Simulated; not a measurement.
# SH, r2SCAN: a self-consistent calculation at fixed positions

Program: an electronic-structure code (development build), plane waves with its own PAW datasets. The cell is a known structure type with other elements put in, at an estimated volume. It was generated, and needn't be a real material.

## Input

Lengths are in Å, energies in eV and positions fractional. Keys for the starting density, mixing and convergence are left out.

```yaml
crystal:
  lattice:
    - [0.0, 2.406252, 2.406252]
    - [2.406252, 0.0, 2.406252]
    - [2.406252, 2.406252, 0.0]
  atoms:
    - { symbol: S, position: [0.5, 0.5, 0.5] }
    - { symbol: H, position: [0.0, 0.0, 0.0] }
kpoints:
  mp_grid: { grid: [6, 6, 6], shift: [0.0, 0.0, 0.0] }
magnetization:
  spin_polarized: false
scf:
  occupations: { method: gaussian, width: 0.018 }
  lower_state_search: "off"
hamiltonian:
  pseudopotentials: { kind: paw }
  xc: r2scan
basis:
  ecutwfc: 500
```

## Result

- Free energy: -918.6274 eV per cell, -459.3137 eV per atom (its zero depends on the PAW datasets)
- Energy extrapolated to zero smearing: -918.6263 eV per cell
- Valence electrons: 7
- k-points at the start of the run: 16
- Spin: not polarised

Electrons near each atom are the smooth valence density's integral over a sphere (radii in Å: S 1.32, H 0.66). The spheres may overlap, only waves up to 11 Å⁻¹ are summed, and the values aren't ionic charges.

| Atom | Electrons |
|---|---|
| S 1 | 4.82 |
| H 2 | 0.38 |

Long-wave Fourier components of the smooth valence density, as its integral over the cell times exp(-iG·r), in electrons:

| h k l | d, Å | Re | Im |
|---|---|---|---|
| 0 0 1 | 2.779 | -1.67 | 0.00 |
| 0 1 0 | 2.779 | -1.67 | 0.00 |
| 1 0 0 | 2.779 | -1.67 | 0.00 |
| 1 1 1 | 2.779 | -1.67 | 0.00 |
| 0 1 1 | 2.406 | 1.88 | 0.00 |
| 1 0 1 | 2.406 | 1.88 | 0.00 |
| 1 1 0 | 2.406 | 1.88 | 0.00 |
| 0 1 -1 | 1.702 | 0.45 | 0.00 |
| 1 0 -1 | 1.702 | 0.45 | 0.00 |
| 1 1 2 | 1.702 | 0.45 | 0.00 |
| 1 2 1 | 1.702 | 0.45 | 0.00 |
| 1 -1 0 | 1.702 | 0.45 | 0.00 |
| 2 1 1 | 1.702 | 0.45 | 0.00 |
| 0 1 2 | 1.451 | 0.15 | 0.00 |

This state isn't known to be the ground state.
